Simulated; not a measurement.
# Yb3Li3Tl3, PBE: a self-consistent calculation at fixed positions

Program: an electronic-structure code (development build), plane waves with its own PAW datasets. The cell is a known structure type with other elements put in, then strained and with its atoms displaced. It was generated, and needn't be a real material.

## Input

Lengths are in Å, energies in eV and positions fractional. Keys for the starting density, mixing and convergence are left out.

```yaml
crystal:
  lattice:
    - [2.425361, 4.180764, -0.025593]
    - [-2.374621, 4.151469, 0.069824]
    - [-0.211885, 0.056708, 10.706816]
  atoms:
    - { symbol: Yb, position: [0.981514, 0.044581, 0.32204] }
    - { symbol: Yb, position: [0.023207, 0.044865, 0.666074] }
    - { symbol: Yb, position: [0.036556, 0.950252, 0.967861] }
    - { symbol: Li, position: [0.371486, 0.228527, 0.185319] }
    - { symbol: Li, position: [0.354197, 0.284409, 0.790512] }
    - { symbol: Li, position: [0.685249, 0.659056, 0.501768] }
    - { symbol: Tl, position: [0.586357, 0.694718, 0.149928] }
    - { symbol: Tl, position: [0.62633, 0.657908, 0.861598] }
    - { symbol: Tl, position: [0.392215, 0.3337, 0.509792] }
kpoints:
  mp_grid: { grid: [4, 4, 2], shift: [0.0, 0.5, 0.0] }
magnetization:
  spin_polarized: true
scf:
  occupations: { method: gaussian, width: 0.0632 }
hamiltonian:
  pseudopotentials: { kind: paw }
  xc: pbe
basis:
  ecutwfc: 420
```

## Result

- Free energy: -76332.0361 eV per cell, -8481.3373 eV per atom (its zero depends on the PAW datasets)
- Energy extrapolated to zero smearing: -76332.0275 eV per cell
- Valence electrons: 120
- k-points at the start of the run: 16
- Spin: collinear, with every site's spin moment under 0.01 μB

Electrons near each atom are the smooth valence density's integral over a sphere (radii in Å: Yb 1.40, Li 1.40, Tl 1.40). The spheres may overlap, only waves up to 11 Å⁻¹ are summed, and the values aren't ionic charges.

| Atom | Electrons |
|---|---|
| Yb 1 | 22.00 |
| Yb 2 | 22.05 |
| Yb 3 | 22.11 |
| Li 4 | 2.98 |
| Li 5 | 2.82 |
| Li 6 | 2.78 |
| Tl 7 | 11.46 |
| Tl 8 | 11.51 |
| Tl 9 | 11.43 |

Long-wave Fourier components of the smooth valence density, as its integral over the cell times exp(-iG·r), in electrons:

| h k l | d, Å | Re | Im |
|---|---|---|---|
| 0 0 1 | 10.700 | 2.79 | 4.21 |
| 0 0 2 | 5.350 | 0.09 | 4.89 |
| 1 0 0 | 4.180 | 31.5 | -0.77 |
| 1 1 0 | 4.166 | 46.0 | -17.3 |
| 0 1 0 | 4.135 | 41.0 | 1.06 |
| 1 0 -1 | 3.932 | -5.84 | 1.40 |
| 0 1 1 | 3.909 | 1.57 | 25.2 |
| 1 1 1 | 3.896 | 3.19 | -7.87 |
| 1 1 -1 | 3.868 | -1.40 | -11.7 |
| 1 0 1 | 3.855 | 3.38 | 9.26 |
| 0 1 -1 | 3.806 | 0.99 | 23.4 |
| 0 0 3 | 3.567 | 21.9 | 16.7 |
| 1 0 -2 | 3.341 | -0.72 | -13.8 |
| 0 1 2 | 3.336 | -9.81 | 8.55 |

This state isn't known to be the ground state.
